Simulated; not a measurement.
# Cu2CdSnS4, a composed functional: a self-consistent calculation at fixed positions

Program: an electronic-structure code (development build), plane waves with its own PAW datasets. The cell is a known structure type with other elements put in, then strained and with its atoms displaced. It was generated, and needn't be a real material.

## Input

Lengths are in Å, energies in eV and positions fractional. Keys for the starting density, mixing and convergence are left out.

```yaml
crystal:
  lattice:
    - [-0.054001, 5.69506, -0.016795]
    - [5.579116, -0.054001, -0.06003]
    - [2.822483, 2.837295, -5.532044]
  atoms:
    - { symbol: Cu, position: [0.014924, 0.007794, 0.986118] }
    - { symbol: Cu, position: [0.734879, 0.234825, 0.51502] }
    - { symbol: Cd, position: [0.239629, 0.729744, 0.511787] }
    - { symbol: Sn, position: [0.496847, 0.503752, 0.003333] }
    - { symbol: S, position: [0.375433, 0.882826, 0.74528] }
    - { symbol: S, position: [0.139958, 0.127912, 0.254685] }
    - { symbol: S, position: [0.866448, 0.352292, 0.757288] }
    - { symbol: S, position: [0.62592, 0.619876, 0.274829] }
kpoints:
  mp_grid: { grid: [4, 4, 4], shift: [0.0, 0.0, 0.0] }
magnetization:
  spin_polarized: true
scf:
  occupations: { method: tetrahedron }
hamiltonian:
  pseudopotentials: { kind: paw }
  xc: { exchange: { b88: 0.16, rpw86: 0.84 }, correlation: lda }
basis:
  ecutwfc: 420
```

## Result

- Free energy: -31570.7067 eV per cell, -3946.3383 eV per atom (its zero depends on the PAW datasets)
- Valence electrons: 96
- k-points at the start of the run: 36
- Spin: collinear, with every site's spin moment under 0.01 μB

Electrons near each atom are the smooth valence density's integral over a sphere (radii in Å: Cu 1.40, Cd 1.40, Sn 1.40, S 1.32). The spheres may overlap, only waves up to 11 Å⁻¹ are summed, and the values aren't ionic charges.

| Atom | Electrons |
|---|---|
| Cu 1 | 18.44 |
| Cu 2 | 18.55 |
| Cd 3 | 18.97 |
| Sn 4 | 12.31 |
| S 5 | 5.50 |
| S 6 | 5.51 |
| S 7 | 5.48 |
| S 8 | 5.44 |

Long-wave Fourier components of the smooth valence density, as its integral over the cell times exp(-iG·r), in electrons:

| h k l | d, Å | Re | Im |
|---|---|---|---|
| 0 0 1 | 5.493 | -6.71 | 4.22 |
| 1 0 1 | 5.069 | 6.39 | -0.25 |
| 1 0 0 | 5.042 | 4.98 | -1.85 |
| 0 1 1 | 5.017 | 7.54 | 1.39 |
| 0 1 0 | 4.930 | 6.03 | -1.53 |
| 1 -1 0 | 4.023 | -5.85 | 0.41 |
| 1 1 1 | 3.947 | -5.69 | -3.01 |
| 1 -1 -1 | 3.263 | 52.7 | 12.4 |
| 1 1 2 | 3.236 | 53.9 | 12.7 |
| 1 -1 1 | 3.228 | 51.5 | -14.5 |
| 1 1 0 | 3.175 | 51.8 | -8.34 |
| 0 1 2 | 3.092 | 4.80 | 1.14 |
| 1 0 2 | 3.089 | 6.19 | 2.37 |
| 1 0 -1 | 3.071 | 7.91 | -4.09 |

This state isn't known to be the ground state.
